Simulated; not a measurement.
# CuSi2Ce2, PBE: a self-consistent calculation at fixed positions

Program: an electronic-structure code (development build), plane waves with its own PAW datasets. The cell is a crystal's, with a point defect. It was generated, and needn't be a real material.

## Input

Lengths are in Å, energies in eV and positions fractional. Keys for the starting density, mixing and convergence are left out.

```yaml
crystal:
  lattice:
    - [4.275493, -0.053991, -0.035737]
    - [-2.184505, 3.691341, -0.011856]
    - [-0.067374, -0.064708, 7.992652]
  atoms:
    - { symbol: Cu, position: [0.680594, 0.348536, 0.249972] }
    - { symbol: Si, position: [0.366117, 0.729846, 0.254868] }
    - { symbol: Si, position: [0.682272, 0.310118, 0.737479] }
    - { symbol: Ce, position: [0.988849, 0.968364, 0.999243] }
    - { symbol: Ce, position: [0.018017, 0.00171, 0.488633] }
kpoints:
  mp_grid: { grid: [5, 5, 3], shift: [0.0, 0.0, 0.5] }
magnetization:
  spin_polarized: false
scf:
  occupations: { method: fermi_dirac }
  lower_state_search: "off"
hamiltonian:
  pseudopotentials: { kind: paw }
  xc: pbe
basis:
  ecutwfc: 420
```

## Result

- Free energy: -21049.7155 eV per cell, -4209.9431 eV per atom (its zero depends on the PAW datasets)
- Energy extrapolated to zero smearing: -21049.4878 eV per cell
- Valence electrons: 51
- k-points at the start of the run: 38
- Spin: not polarised

Electrons near each atom are the smooth valence density's integral over a sphere (radii in Å: Cu 1.40, Si 1.40, Ce 1.40). The spheres may overlap, only waves up to 11 Å⁻¹ are summed, and the values aren't ionic charges.

| Atom | Electrons |
|---|---|
| Cu 1 | 18.71 |
| Si 2 | 3.48 |
| Si 3 | 3.04 |
| Ce 4 | 9.26 |
| Ce 5 | 9.29 |

Long-wave Fourier components of the smooth valence density, as its integral over the cell times exp(-iG·r), in electrons:

| h k l | d, Å | Re | Im |
|---|---|---|---|
| 0 0 1 | 7.991 | -0.36 | -18.9 |
| 0 0 2 | 3.995 | -6.95 | 0.82 |
| 1 -1 0 | 3.733 | 2.01 | -15.1 |
| 0 1 0 | 3.663 | 2.03 | -11.5 |
| 1 0 0 | 3.651 | 3.47 | 14.3 |
| 1 -1 -1 | 3.391 | 11.3 | -7.25 |
| 1 -1 1 | 3.374 | -11.1 | 7.02 |
| 0 1 -1 | 3.351 | 9.54 | -6.91 |
| 1 0 -1 | 3.350 | -11.2 | -5.53 |
| 0 1 1 | 3.309 | -9.68 | 9.21 |
| 1 0 1 | 3.293 | 11.5 | 7.31 |
| 1 -1 -2 | 2.737 | 15.5 | 10.5 |
| 1 0 -2 | 2.727 | 14.0 | -13.4 |
| 0 1 -2 | 2.723 | 16.0 | 11.2 |

This state isn't known to be the ground state.
